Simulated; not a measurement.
# Zn2C2O6, a composed functional: a self-consistent calculation at fixed positions

Program: an electronic-structure code (development build), plane waves with its own PAW datasets. The cell is strained, with displaced atoms. It was generated, and needn't be a real material.

## Input

Lengths are in Å, energies in eV and positions fractional. Keys for the starting density, mixing and convergence are left out.

```yaml
crystal:
  lattice:
    - [4.604064, 0.003872, -0.036217]
    - [-2.298679, 4.03426, 0.054697]
    - [-2.339899, 1.38894, 4.928285]
  atoms:
    - { symbol: Zn, position: [0.992974, 0.000548, 0.996561] }
    - { symbol: Zn, position: [0.492144, 0.495302, 0.504703] }
    - { symbol: C, position: [0.258948, 0.753242, 0.758002] }
    - { symbol: C, position: [0.75846, 0.260189, 0.251444] }
    - { symbol: O, position: [0.535214, 0.748182, 0.751768] }
    - { symbol: O, position: [0.249141, 0.025273, 0.753264] }
    - { symbol: O, position: [0.976433, 0.474269, 0.748761] }
    - { symbol: O, position: [0.465324, 0.245797, 0.251464] }
    - { symbol: O, position: [0.741314, 0.963995, 0.246754] }
    - { symbol: O, position: [0.027437, 0.524656, 0.243334] }
kpoints:
  mp_grid: { grid: [3, 3, 2], shift: [0, 0, 0] }
magnetization:
  spin_polarized: false
scf:
  occupations: { method: fermi_dirac }
hamiltonian:
  pseudopotentials: { kind: paw }
  xc:
    exchange: pbe
    correlation: pbe
    exx: { coeff: 0.362, omega: 0.248 }
basis:
  ecutwfc: 420
```

## Result

The hybrid ran on the mesh above. Its free energy and density were then corrected to a 5×5×4 mesh, by adding the change that a PBE run showed between the two meshes.

- Free energy: -10542.3151 eV per cell, -1054.2315 eV per atom (its zero depends on the PAW datasets)
- Valence electrons: 68
- k-points at the start of the run: 10
- Spin: not polarised

Electrons near each atom are the smooth valence density's integral over a sphere (radii in Å: Zn 1.40, C 1.06, O 0.95). The spheres may overlap, only waves up to 11 Å⁻¹ are summed, and the values aren't ionic charges.

| Atom | Electrons |
|---|---|
| Zn 1 | 11.52 |
| Zn 2 | 11.49 |
| C 3 | 5.84 |
| C 4 | 5.77 |
| O 5 | 6.03 |
| O 6 | 6.07 |
| O 7 | 6.03 |
| O 8 | 6.00 |
| O 9 | 5.97 |
| O 10 | 6.11 |

Long-wave Fourier components of the smooth valence density, as the integral over the cell of the density times exp(-iG·r), in electrons:

| h k l | d, Å | Re | Im |
|---|---|---|---|
| 0 0 1 | 4.897 | 0.54 | 0.50 |
| 1 -1 -1 | 3.878 | -0.22 | -0.24 |
| 0 1 0 | 3.873 | -0.06 | -0.01 |
| 1 0 0 | 3.857 | -0.16 | -0.13 |
| 0 1 1 | 3.565 | 7.20 | 0.47 |
| 1 0 -1 | 3.521 | 7.56 | 0.66 |
| 1 -1 0 | 3.477 | 7.44 | 0.77 |
| 1 -1 -2 | 2.735 | 24.4 | 0.28 |
| 1 0 1 | 2.700 | 24.6 | 0.66 |
| 0 1 -1 | 2.692 | 24.7 | 0.44 |
| 0 0 2 | 2.449 | -11.1 | -0.16 |
| 0 1 2 | 2.396 | 0.03 | 0.67 |
| 1 0 -2 | 2.374 | -0.22 | -0.20 |
| 1 -1 1 | 2.342 | -0.16 | 0.80 |

This state isn't known to be the ground state.
